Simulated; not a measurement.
# NS2Cl6Sb, a composed functional: a self-consistent calculation at fixed positions

Program: an electronic-structure code (development build), plane waves with its own PAW datasets. The cell is strained, with displaced atoms. It was generated, and needn't be a real material.

## Input

Lengths are in Å, energies in eV and positions fractional. Keys for the starting density, mixing and convergence are left out.

```yaml
crystal:
  lattice:
    - [0.012475, -0.000409, 7.330862]
    - [4.807642, -4.123049, 3.673866]
    - [4.787058, 4.113596, -3.657458]
  atoms:
    - { symbol: "N", position: [0.000146, 0.498546, 0.481374] }
    - { symbol: S, position: [0.171037, 0.322172, 0.685611] }
    - { symbol: S, position: [0.814815, 0.684534, 0.324815] }
    - { symbol: Cl, position: [0.304378, 0.716894, 0.303061] }
    - { symbol: Cl, position: [0.712755, 0.289355, 0.713009] }
    - { symbol: Sb, position: [0.008273, 0.990049, 0.999659] }
    - { symbol: Cl, position: [0.235028, 0.178326, 0.163835] }
    - { symbol: Cl, position: [0.222593, 0.833037, 0.806955] }
    - { symbol: Cl, position: [0.751447, 0.168964, 0.183896] }
    - { symbol: Cl, position: [0.78073, 0.819988, 0.826936] }
kpoints:
  mp_grid: { grid: [2, 2, 2], shift: [0, 0, 0] }
magnetization:
  spin_polarized: false
scf:
  occupations: { method: fermi_dirac }
hamiltonian:
  pseudopotentials: { kind: paw }
  xc: { exchange: pbe, correlation: pbe, exx: { coeff: 0.391 } }
basis:
  ecutwfc: 420
```

## Result

The hybrid ran on the mesh above. Its free energy and density were then corrected to a 4×3×3 mesh, by adding the change that a PBE run showed between the two meshes.

- Free energy: -15167.1062 eV per cell, -1516.7106 eV per atom (its zero depends on the PAW datasets)
- Valence electrons: 74
- k-points at the start of the run: 8
- Spin: not polarised

Electrons near each atom are the smooth valence density's integral over a sphere (radii in Å: N 1.02, S 1.32, Cl 1.28, Sb 1.40). The spheres may overlap, only waves up to 11 Å⁻¹ are summed, and the values aren't ionic charges.

| Atom | Electrons |
|---|---|
| N 1 | 5.40 |
| S 2 | 5.56 |
| S 3 | 6.05 |
| Cl 4 | 6.22 |
| Cl 5 | 6.21 |
| Sb 6 | 13.05 |
| Cl 7 | 6.20 |
| Cl 8 | 6.23 |
| Cl 9 | 6.17 |
| Cl 10 | 6.24 |

Long-wave Fourier components of the smooth valence density, as its integral over the cell times exp(-iG·r), in electrons:

| h k l | d, Å | Re | Im |
|---|---|---|---|
| 0 1 0 | 6.256 | 12.6 | 0.70 |
| 0 0 1 | 6.243 | 11.3 | 0.17 |
| 1 1 0 | 5.835 | 11.5 | 0.28 |
| 1 0 -1 | 5.816 | 11.0 | -2.28 |
| 1 1 -1 | 5.476 | 18.0 | -0.12 |
| 1 0 0 | 5.476 | 19.8 | -0.30 |
| 0 1 1 | 4.797 | 21.4 | -0.28 |
| 0 1 -1 | 4.118 | 20.5 | -0.54 |
| 2 1 -1 | 3.665 | 11.2 | -0.98 |
| 1 2 0 | 3.615 | 14.1 | 1.69 |
| 1 1 1 | 3.611 | 11.9 | 1.65 |
| 1 -1 -1 | 3.606 | 13.1 | -2.33 |
| 1 0 -2 | 3.602 | 13.6 | -2.06 |
| 1 2 -1 | 3.366 | 2.11 | 2.19 |

This state isn't known to be the ground state.
